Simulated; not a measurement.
# CdCrF6, r2SCAN with spin-orbit coupling: a self-consistent calculation at fixed positions

Program: an electronic-structure code (development build), plane waves with its own PAW datasets. The cell is strained, with displaced atoms. It was generated, and needn't be a real material.

## Input

Lengths are in Å, energies in eV and positions fractional. Keys for the starting density, mixing and convergence are left out.

```yaml
crystal:
  lattice:
    - [2.649319, 4.596074, 0.018691]
    - [-2.62144, 4.579978, 0.019679]
    - [-0.010195, -3.038463, 4.816996]
  atoms:
    - { symbol: Cd, position: [0.511185, 0.52209, 0.53108] }
    - { symbol: Cr, position: [0.044661, 0.004733, 0.036855] }
    - { symbol: F, position: [0.255292, 0.612601, 0.775362] }
    - { symbol: F, position: [0.944711, 0.209183, 0.787448] }
    - { symbol: F, position: [0.621585, 0.938069, 0.801654] }
    - { symbol: F, position: [0.782612, 0.354516, 0.224793] }
    - { symbol: F, position: [0.118265, 0.79095, 0.237645] }
    - { symbol: F, position: [0.37108, 0.083949, 0.243443] }
kpoints:
  mp_grid: { grid: [4, 4, 4], shift: [0.0, 0.0, 0.0] }
magnetization:
  noncollinear: true
  spin_orbit: true
scf:
  occupations: { method: fermi_dirac }
hamiltonian:
  pseudopotentials: { kind: paw_fr }
  xc: r2scan
basis:
  ecutwfc: 500
```

## Result

- Free energy: -16501.5244 eV per cell, -2062.6906 eV per atom (its zero depends on the PAW datasets)
- Energy extrapolated to zero smearing: -16501.3462 eV per cell
- Valence electrons: 76
- k-points at the start of the run: 36
- Spin: spinor wavefunctions, with every site's spin moment under 0.01 μB

Electrons near each atom are the smooth valence density's integral over a sphere (radii in Å: Cd 1.40, Cr 1.40, F 0.96). The spheres may overlap, only waves up to 11 Å⁻¹ are summed, and the values aren't ionic charges.

| Atom | Electrons |
|---|---|
| Cd 1 | 18.48 |
| Cr 2 | 14.76 |
| F 3 | 6.70 |
| F 4 | 6.70 |
| F 5 | 6.68 |
| F 6 | 6.70 |
| F 7 | 6.75 |
| F 8 | 6.75 |

Long-wave Fourier components of the smooth valence density, as its integral over the cell times exp(-iG·r), in electrons:

| h k l | d, Å | Re | Im |
|---|---|---|---|
| 0 0 1 | 4.830 | 1.12 | 0.32 |
| 1 0 0 | 4.374 | -2.82 | -4.29 |
| 1 1 -1 | 4.363 | 0.12 | 0.30 |
| 0 1 0 | 4.354 | 0.83 | 0.23 |
| 1 1 0 | 3.891 | 30.0 | -7.67 |
| 1 0 -1 | 3.866 | 28.3 | 3.07 |
| 0 1 -1 | 3.850 | 28.9 | 3.29 |
| 1 0 1 | 2.847 | 18.1 | -6.90 |
| 0 1 1 | 2.842 | 19.7 | -7.65 |
| 1 1 -2 | 2.832 | 17.9 | 6.62 |
| 2 1 -1 | 2.652 | 6.74 | -4.19 |
| 1 2 -1 | 2.638 | 5.97 | -1.85 |
| 1 -1 0 | 2.635 | 6.58 | 0.84 |
| 1 1 1 | 2.459 | -7.31 | -0.70 |

A later search on this cell and these settings reached a state 187 meV per atom lower, so the state above isn't the ground state.
